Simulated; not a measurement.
# CdIn2Te4, PBE: a self-consistent calculation at fixed positions

Program: an electronic-structure code (development build), plane waves with its own PAW datasets. The cell is strained, with displaced atoms. It was generated, and needn't be a real material.

## Input

Lengths are in Å, energies in eV and positions fractional. Keys for the starting density, mixing and convergence are left out.

```yaml
crystal:
  lattice:
    - [-0.011702, 6.387109, -0.007144]
    - [6.37252, -0.011702, 0.006527]
    - [3.173887, 3.194842, -6.405679]
  atoms:
    - { symbol: Cd, position: [0.015284, 0.024534, 0.953667] }
    - { symbol: In, position: [0.526203, 0.508467, 0.997861] }
    - { symbol: In, position: [0.756339, 0.274578, 0.521982] }
    - { symbol: Te, position: [0.384397, 0.35605, 0.7212] }
    - { symbol: Te, position: [0.656232, 0.159474, 0.233118] }
    - { symbol: Te, position: [0.840344, 0.877323, 0.788238] }
    - { symbol: Te, position: [0.050622, 0.631996, 0.22762] }
kpoints:
  mp_grid: { grid: [3, 3, 3], shift: [0.5, 0.0, 0.5] }
magnetization:
  spin_polarized: false
scf:
  occupations: { method: fermi_dirac }
  lower_state_search: "off"
hamiltonian:
  pseudopotentials: { kind: paw }
  xc: pbe
basis:
  ecutwfc: 420
```

## Result

- Free energy: -47369.0420 eV per cell, -6767.0060 eV per atom (its zero depends on the PAW datasets)
- Energy extrapolated to zero smearing: -47369.0393 eV per cell
- Valence electrons: 110
- k-points at the start of the run: 14
- Spin: not polarised

Electrons near each atom are the smooth valence density's integral over a sphere (radii in Å: Cd 1.40, In 1.40, Te 1.40). The spheres may overlap, only waves up to 11 Å⁻¹ are summed, and the values aren't ionic charges.

| Atom | Electrons |
|---|---|
| Cd 1 | 19.03 |
| In 2 | 11.48 |
| In 3 | 11.74 |
| Te 4 | 14.29 |
| Te 5 | 14.18 |
| Te 6 | 14.36 |
| Te 7 | 14.27 |

Long-wave Fourier components of the smooth valence density, as its integral over the cell times exp(-iG·r), in electrons:

| h k l | d, Å | Re | Im |
|---|---|---|---|
| 0 0 1 | 6.405 | 21.6 | 6.30 |
| 1 0 1 | 5.721 | 14.0 | -8.73 |
| 1 0 0 | 5.711 | 9.76 | 20.2 |
| 0 1 0 | 5.710 | 4.44 | -15.3 |
| 0 1 1 | 5.701 | 12.9 | 20.4 |
| 1 -1 0 | 4.519 | 17.2 | -6.96 |
| 1 1 1 | 4.503 | 14.4 | 2.26 |
| 1 -1 1 | 3.698 | 23.7 | 46.1 |
| 1 -1 -1 | 3.688 | 36.1 | -43.8 |
| 1 1 2 | 3.684 | 37.1 | -40.6 |
| 1 1 0 | 3.683 | 28.8 | 34.6 |
| 1 0 2 | 3.554 | 0.03 | 13.3 |
| 0 1 -1 | 3.551 | 7.75 | 3.62 |
| 1 0 -1 | 3.546 | 6.04 | -2.07 |

This state isn't known to be the ground state.
